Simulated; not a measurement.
# Sb4Ni4Mn4, a composed functional: a self-consistent calculation at fixed positions

Program: an electronic-structure code (development build), plane waves with its own PAW datasets. The cell is strained, with displaced atoms. It was generated, and needn't be a real material.

## Input

Lengths are in Å, energies in eV and positions fractional. Keys for the starting density, mixing and convergence are left out.

```yaml
crystal:
  lattice:
    - [-2.922042, 0.001367, 2.931661]
    - [2.932437, -5.87463, 2.939323]
    - [2.922123, 5.86705, 2.934475]
  atoms:
    - { symbol: Sb, position: [0.02087, 0.028288, 0.997673] }
    - { symbol: Sb, position: [0.022704, 0.518446, 0.497677] }
    - { symbol: Sb, position: [0.518199, 0.989732, 0.491225] }
    - { symbol: Sb, position: [0.532847, 0.510043, 0.995002] }
    - { symbol: Ni, position: [0.012467, 0.219524, 0.73161] }
    - { symbol: Ni, position: [0.975173, 0.721095, 0.276202] }
    - { symbol: Ni, position: [0.505679, 0.276771, 0.282] }
    - { symbol: Ni, position: [0.541068, 0.75601, 0.734528] }
    - { symbol: Mn, position: [0.025566, 0.183211, 0.375933] }
    - { symbol: Mn, position: [0.01108, 0.643957, 0.878574] }
    - { symbol: Mn, position: [0.457377, 0.12808, 0.883577] }
    - { symbol: Mn, position: [0.535778, 0.57904, 0.358304] }
kpoints:
  mp_grid: { grid: [4, 3, 3], shift: [0.5, 0.0, 0.0] }
magnetization:
  spin_polarized: false
scf:
  occupations: { method: fermi_dirac, width: 0.0429 }
  lower_state_search: "off"
hamiltonian:
  pseudopotentials: { kind: paw }
  xc: { exchange: r2scan, correlation: pbesol }
basis:
  ecutwfc: 500
```

## Result

- Free energy: -65055.1705 eV per cell, -5421.2642 eV per atom (its zero depends on the PAW datasets)
- Energy extrapolated to zero smearing: -65055.1090 eV per cell
- Valence electrons: 192
- k-points at the start of the run: 18
- Spin: not polarised

Electrons near each atom are the smooth valence density's integral over a sphere (radii in Å: Sb 1.40, Ni 1.38, Mn 1.40). The spheres may overlap, only waves up to 11 Å⁻¹ are summed, and the values aren't ionic charges.

| Atom | Electrons |
|---|---|
| Sb 1 | 13.51 |
| Sb 2 | 13.68 |
| Sb 3 | 13.16 |
| Sb 4 | 13.33 |
| Ni 5 | 17.58 |
| Ni 6 | 17.67 |
| Ni 7 | 18.03 |
| Ni 8 | 17.57 |
| Mn 9 | 14.97 |
| Mn 10 | 14.72 |
| Mn 11 | 15.02 |
| Mn 12 | 15.41 |

Long-wave Fourier components of the smooth valence density, as its integral over the cell times exp(-iG·r), in electrons:

| h k l | d, Å | Re | Im |
|---|---|---|---|
| 0 1 0 | 6.780 | -7.66 | -4.01 |
| 0 0 1 | 6.768 | -7.94 | -1.60 |
| 0 1 -1 | 5.871 | 9.60 | -12.3 |
| 0 1 1 | 4.147 | 0.32 | 15.7 |
| 1 0 0 | 4.139 | 0.99 | 2.83 |
| 0 2 -1 | 3.542 | 0.93 | -4.93 |
| 0 1 -2 | 3.537 | -0.72 | 4.64 |
| 1 1 0 | 3.536 | -9.81 | -6.46 |
| 1 0 1 | 3.536 | 2.86 | -0.91 |
| 1 -1 0 | 3.529 | 12.9 | -5.59 |
| 1 0 -1 | 3.526 | -4.08 | -4.77 |
| 0 2 0 | 3.390 | -21.1 | -50.0 |
| 0 0 2 | 3.384 | -16.5 | 50.9 |
| 1 -1 1 | 3.384 | -17.3 | -37.4 |

This state isn't known to be the ground state.
